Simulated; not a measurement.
# HoS2NaK6, a composed functional: a self-consistent calculation at fixed positions

Program: an electronic-structure code (development build), plane waves with its own PAW datasets. The cell is a stack of two films. It was generated, and needn't be a real material.

## Input

Lengths are in Å, energies in eV and positions fractional. Keys for the starting density, mixing and convergence are left out.

```yaml
crystal:
  lattice:
    - [3.882888, -0.002481, -0.006437]
    - [-1.619773, -3.496475, 0.009846]
    - [-0.043477, -0.053474, 26.088516]
  atoms:
    - { symbol: Ho, position: [0.444139, 0.533523, 0.087872] }
    - { symbol: S, position: [0.791332, 0.199001, 0.043361] }
    - { symbol: S, position: [0.046559, 0.911649, 0.150248] }
    - { symbol: Na, position: [0.806235, 0.222716, 0.219736] }
    - { symbol: K, position: [0.736542, 0.561695, 0.322743] }
    - { symbol: K, position: [0.343045, 0.09073, 0.438926] }
    - { symbol: K, position: [0.836296, 0.519445, 0.564309] }
    - { symbol: K, position: [0.219236, 0.947529, 0.676588] }
    - { symbol: K, position: [0.790792, 0.559225, 0.798993] }
    - { symbol: K, position: [0.407382, 0.108049, 0.925062] }
kpoints:
  mp_grid: { grid: [5, 5, 1], shift: [0.0, 0.5, 0.5] }
magnetization:
  spin_polarized: false
scf:
  occupations: { method: fermi_dirac }
  lower_state_search: standard
hamiltonian:
  pseudopotentials: { kind: paw }
  xc: { exchange: r2scan, correlation: pbesol }
basis:
  ecutwfc: 500
```

## Result

- Free energy: -23925.9858 eV per cell, -2392.5986 eV per atom (its zero depends on the PAW datasets)
- Energy extrapolated to zero smearing: -23925.7417 eV per cell
- Valence electrons: 96
- k-points at the start of the run: 13
- Spin: not polarised

Electrons near each atom are the smooth valence density's integral over a sphere (radii in Å: Ho 1.40, S 1.32, Na 1.40, K 1.40). The spheres may overlap, only waves up to 11 Å⁻¹ are summed, and the values aren't ionic charges.

| Atom | Electrons |
|---|---|
| Ho 1 | 18.95 |
| S 2 | 5.55 |
| S 3 | 5.41 |
| Na 4 | 8.27 |
| K 5 | 7.87 |
| K 6 | 7.86 |
| K 7 | 7.87 |
| K 8 | 7.87 |
| K 9 | 7.86 |
| K 10 | 7.83 |

Long-wave Fourier components of the smooth valence density, as its integral over the cell times exp(-iG·r), in electrons:

| h k l | d, Å | Re | Im |
|---|---|---|---|
| 0 0 1 | 26.088 | 15.0 | -13.5 |
| 0 0 2 | 13.044 | 3.90 | -18.4 |
| 0 0 3 | 8.696 | -3.23 | -14.8 |
| 0 0 4 | 6.522 | -10.9 | -10.8 |
| 0 0 5 | 5.218 | -11.8 | -6.18 |
| 0 0 6 | 4.348 | -17.5 | 2.93 |
| 0 0 7 | 3.727 | -16.7 | 8.47 |
| 1 0 0 | 3.524 | -10.2 | 6.40 |
| 0 1 0 | 3.498 | -10.8 | -5.23 |
| 1 0 -1 | 3.493 | -18.8 | -6.55 |
| 1 0 1 | 3.492 | -6.05 | 3.22 |
| 0 1 1 | 3.468 | -12.4 | 3.29 |
| 0 1 -1 | 3.465 | -0.29 | -9.04 |
| 1 0 -2 | 3.403 | -9.22 | -11.2 |

This state isn't known to be the ground state.
